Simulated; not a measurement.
# Ag2Hg2As2S6, r2SCAN: a self-consistent calculation at fixed positions

Program: an electronic-structure code (development build), plane waves with its own PAW datasets. The cell is strained, with displaced atoms. It was generated, and needn't be a real material.

## Input

Lengths are in Å, energies in eV and positions fractional. Keys for the starting density, mixing and convergence are left out.

```yaml
crystal:
  lattice:
    - [-7.842393, -0.026547, 0.015227]
    - [-1.457585, -5.774474, 3.07934]
    - [-1.418839, 5.753817, 3.058769]
  atoms:
    - { symbol: Ag, position: [0.751504, 0.974886, 0.016784] }
    - { symbol: Ag, position: [0.251127, 0.02258, 0.98217] }
    - { symbol: Hg, position: [0.20961, 0.711494, 0.3399] }
    - { symbol: Hg, position: [0.707646, 0.341396, 0.713277] }
    - { symbol: As, position: [0.715966, 0.670724, 0.378081] }
    - { symbol: As, position: [0.207595, 0.373036, 0.667837] }
    - { symbol: S, position: [0.577805, 0.416978, 0.442228] }
    - { symbol: S, position: [0.077539, 0.44668, 0.426118] }
    - { symbol: S, position: [0.017775, 0.18403, 0.750538] }
    - { symbol: S, position: [0.518583, 0.75661, 0.1889] }
    - { symbol: S, position: [0.56905, 0.021412, 0.767584] }
    - { symbol: S, position: [0.061129, 0.771923, 0.029212] }
kpoints:
  mp_grid: { grid: [3, 4, 4], shift: [0.0, 0.0, 0.5] }
magnetization:
  spin_polarized: false
scf:
  occupations: { method: fermi_dirac }
  lower_state_search: "off"
hamiltonian:
  pseudopotentials: { kind: paw }
  xc: r2scan
basis:
  ecutwfc: 500
```

## Result

- Free energy: -58029.7876 eV per cell, -4835.8156 eV per atom (its zero depends on the PAW datasets)
- Energy extrapolated to zero smearing: -58029.7875 eV per cell
- Valence electrons: 144
- k-points at the start of the run: 24
- Spin: not polarised

Electrons near each atom are the smooth valence density's integral over a sphere (radii in Å: Ag 1.40, Hg 1.40, As 1.40, S 1.32). The spheres may overlap, only waves up to 11 Å⁻¹ are summed, and the values aren't ionic charges.

| Atom | Electrons |
|---|---|
| Ag 1 | 17.98 |
| Ag 2 | 17.93 |
| Hg 3 | 18.54 |
| Hg 4 | 18.55 |
| As 5 | 13.98 |
| As 6 | 14.03 |
| S 7 | 5.29 |
| S 8 | 5.35 |
| S 9 | 5.31 |
| S 10 | 5.28 |
| S 11 | 5.36 |
| S 12 | 5.32 |

Long-wave Fourier components of the smooth valence density, as the integral over the cell of the density times exp(-iG·r), in electrons:

| h k l | d, Å | Re | Im |
|---|---|---|---|
| 1 0 0 | 7.095 | 0.62 | 0.39 |
| 0 1 -1 | 5.764 | 1.87 | 0.27 |
| 0 1 0 | 5.422 | 3.15 | 5.12 |
| 1 1 0 | 5.409 | 4.32 | -0.87 |
| 0 0 1 | 5.406 | 2.60 | 4.95 |
| 1 0 1 | 5.375 | -6.82 | 1.13 |
| 1 1 -1 | 4.484 | -5.23 | 2.97 |
| 1 -1 1 | 4.464 | 4.99 | -2.75 |
| 1 0 -1 | 3.687 | 7.29 | 0.79 |
| 1 -1 0 | 3.687 | -6.06 | -0.88 |
| 2 1 0 | 3.674 | -6.04 | 10.9 |
| 2 0 1 | 3.658 | -3.59 | 11.7 |
| 2 0 0 | 3.547 | -57.2 | -35.3 |
| 1 1 1 | 3.389 | 0.19 | -0.15 |

This state isn't known to be the ground state.
